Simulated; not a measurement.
# TmPd2Si2, PBE: a self-consistent calculation at fixed positions

Program: an electronic-structure code (development build), plane waves with its own PAW datasets. The cell is strained, with displaced atoms. It was generated, and needn't be a real material.

## Input

Lengths are in Å, energies in eV and positions fractional. Keys for the starting density, mixing and convergence are left out.

```yaml
crystal:
  lattice:
    - [0.021426, 4.142358, -0.018194]
    - [4.134773, 0.021426, -0.001355]
    - [2.079734, 2.103828, -5.025873]
  atoms:
    - { symbol: Tm, position: [0.053507, 0.086748, 0.983437] }
    - { symbol: Pd, position: [0.76125, 0.176875, 0.504249] }
    - { symbol: Pd, position: [0.307034, 0.769594, 0.487903] }
    - { symbol: Si, position: [0.412443, 0.380021, 0.239003] }
    - { symbol: Si, position: [0.702675, 0.623248, 0.751739] }
kpoints:
  mp_grid: { grid: [5, 5, 4], shift: [0.5, 0.5, 0.0] }
magnetization:
  spin_polarized: false
scf:
  occupations: { method: fermi_dirac }
  lower_state_search: "off"
hamiltonian:
  pseudopotentials: { kind: paw }
  xc: pbe
basis:
  ecutwfc: 420
```

## Result

- Free energy: -28132.1195 eV per cell, -5626.4239 eV per atom (its zero depends on the PAW datasets)
- Energy extrapolated to zero smearing: -28131.9078 eV per cell
- Valence electrons: 67
- k-points at the start of the run: 51
- Spin: not polarised

Electrons near each atom are the smooth valence density's integral over a sphere (radii in Å: Tm 1.40, Pd 1.40, Si 1.40). The spheres may overlap, only waves up to 11 Å⁻¹ are summed, and the values aren't ionic charges.

| Atom | Electrons |
|---|---|
| Tm 1 | 20.87 |
| Pd 2 | 17.68 |
| Pd 3 | 17.65 |
| Si 4 | 3.66 |
| Si 5 | 3.85 |

Long-wave Fourier components of the smooth valence density, as its integral over the cell times exp(-iG·r), in electrons:

| h k l | d, Å | Re | Im |
|---|---|---|---|
| 0 0 1 | 5.016 | -10.8 | 1.30 |
| 1 0 1 | 3.841 | 17.0 | -3.58 |
| 0 1 1 | 3.824 | 7.03 | -8.95 |
| 0 1 0 | 3.822 | 20.3 | -7.92 |
| 1 0 0 | 3.817 | 10.9 | -4.23 |
| 1 1 1 | 2.942 | -8.27 | -11.2 |
| 1 -1 0 | 2.911 | -3.92 | 11.0 |
| 1 0 2 | 2.613 | 14.2 | -1.91 |
| 0 1 2 | 2.601 | 18.2 | -3.92 |
| 0 1 -1 | 2.599 | 5.46 | -9.77 |
| 1 0 -1 | 2.591 | 17.7 | -7.43 |
| 1 1 2 | 2.545 | 30.2 | -8.80 |
| 1 1 0 | 2.530 | 26.9 | -11.6 |
| 1 -1 1 | 2.524 | 31.8 | -2.56 |

This state isn't known to be the ground state.
